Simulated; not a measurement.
# Ce2Cd2Cs2Se6, a composed functional +U: a self-consistent calculation at fixed positions

Program: an electronic-structure code (development build), plane waves with its own PAW datasets. The cell matches entry 4313789 of the Crystallography Open Database, at 1.028 times its volume per atom.

## Input

Lengths are in Å, energies in eV and positions fractional. Keys for the starting density, mixing and convergence are left out.

```yaml
crystal:
  lattice:
    - [4.429456, 0.0, 0.0]
    - [2.214728, -7.952691, 0.0]
    - [0.0, 0.0, -11.530736]
  atoms:
    - { symbol: Ce, position: [0.0, 0.0, 0.0] }
    - { symbol: Ce, position: [0.0, 0.0, 0.5] }
    - { symbol: Cd, position: [0.45987, 0.08026, 0.75] }
    - { symbol: Cd, position: [0.54013, 0.91974, 0.25] }
    - { symbol: Cs, position: [0.74216, 0.51568, 0.75] }
    - { symbol: Cs, position: [0.25784, 0.48432, 0.25] }
    - { symbol: Se, position: [0.06045, 0.8791, 0.75] }
    - { symbol: Se, position: [0.93955, 0.1209, 0.25] }
    - { symbol: Se, position: [0.37639, 0.24722, 0.94648] }
    - { symbol: Se, position: [0.62361, 0.75278, 0.44648] }
    - { symbol: Se, position: [0.62361, 0.75278, 0.05352] }
    - { symbol: Se, position: [0.37639, 0.24722, 0.55352] }
kpoints:
  mp_grid: { grid: [4, 3, 2], shift: [0.0, 0.5, 0.0] }
magnetization:
  spin_polarized: false
scf:
  occupations: { method: fermi_dirac }
hamiltonian:
  pseudopotentials: { kind: paw }
  xc:
    exchange: { pbe: { weight: 1.0, kappa: 0.659, mu: 0.1533 } }
    correlation: pbesol
  hubbard:
    projectors: all-electron-ortho-atomic
    sites: [{ species: Ce, l: f, u_eff: 3.41 }]
basis:
  ecutwfc: 420
```

## Result

- Free energy: -73322.0657 eV per cell, -6110.1721 eV per atom (its zero depends on the PAW datasets)
- Energy extrapolated to zero smearing: -73321.9460 eV per cell
- Valence electrons: 178
- k-points at the start of the run: 14
- Spin: not polarised

Electrons near each atom are the smooth valence density's integral over a sphere (radii in Å: Ce 1.40, Cd 1.40, Cs 1.40, Se 1.40). The spheres may overlap, only waves up to 11 Å⁻¹ are summed, and the values aren't ionic charges.

| Atom | Electrons |
|---|---|
| Ce 1 | 9.23 |
| Ce 2 | 9.23 |
| Cd 3 | 18.79 |
| Cd 4 | 18.79 |
| Cs 5 | 6.68 |
| Cs 6 | 6.68 |
| Se 7 | 15.07 |
| Se 8 | 15.07 |
| Se 9 | 15.03 |
| Se 10 | 15.03 |
| Se 11 | 15.03 |
| Se 12 | 15.03 |

Eigenvalues of the Hubbard occupation matrices (for one spin):

- Ce 1 4f: 0.00 0.01 0.01 0.01 0.02 0.03 0.51
- Ce 2 4f: 0.00 0.01 0.01 0.01 0.02 0.03 0.51

Long-wave Fourier components of the smooth valence density, as its integral over the cell times exp(-iG·r), in electrons:

| h k l | d, Å | Re | Im |
|---|---|---|---|
| 0 1 0 | 7.953 | 61.1 | 0.00 |
| 0 1 1 | 6.547 | 15.4 | 0.00 |
| 0 1 -1 | 6.547 | -15.4 | 0.00 |
| 0 0 2 | 5.765 | -14.0 | 0.00 |
| 0 1 2 | 4.668 | -21.8 | 0.00 |
| 0 1 -2 | 4.668 | -21.8 | 0.00 |
| 1 0 0 | 4.267 | -30.7 | 0.00 |
| 1 1 0 | 4.267 | -30.7 | 0.00 |
| 1 0 1 | 4.002 | 19.8 | 0.00 |
| 1 0 -1 | 4.002 | -19.8 | 0.00 |
| 1 1 1 | 4.002 | -19.8 | 0.00 |
| 1 1 -1 | 4.002 | 19.8 | 0.00 |
| 0 2 0 | 3.976 | -10.6 | 0.00 |
| 0 2 1 | 3.759 | 3.24 | 0.00 |

This state isn't known to be the ground state.
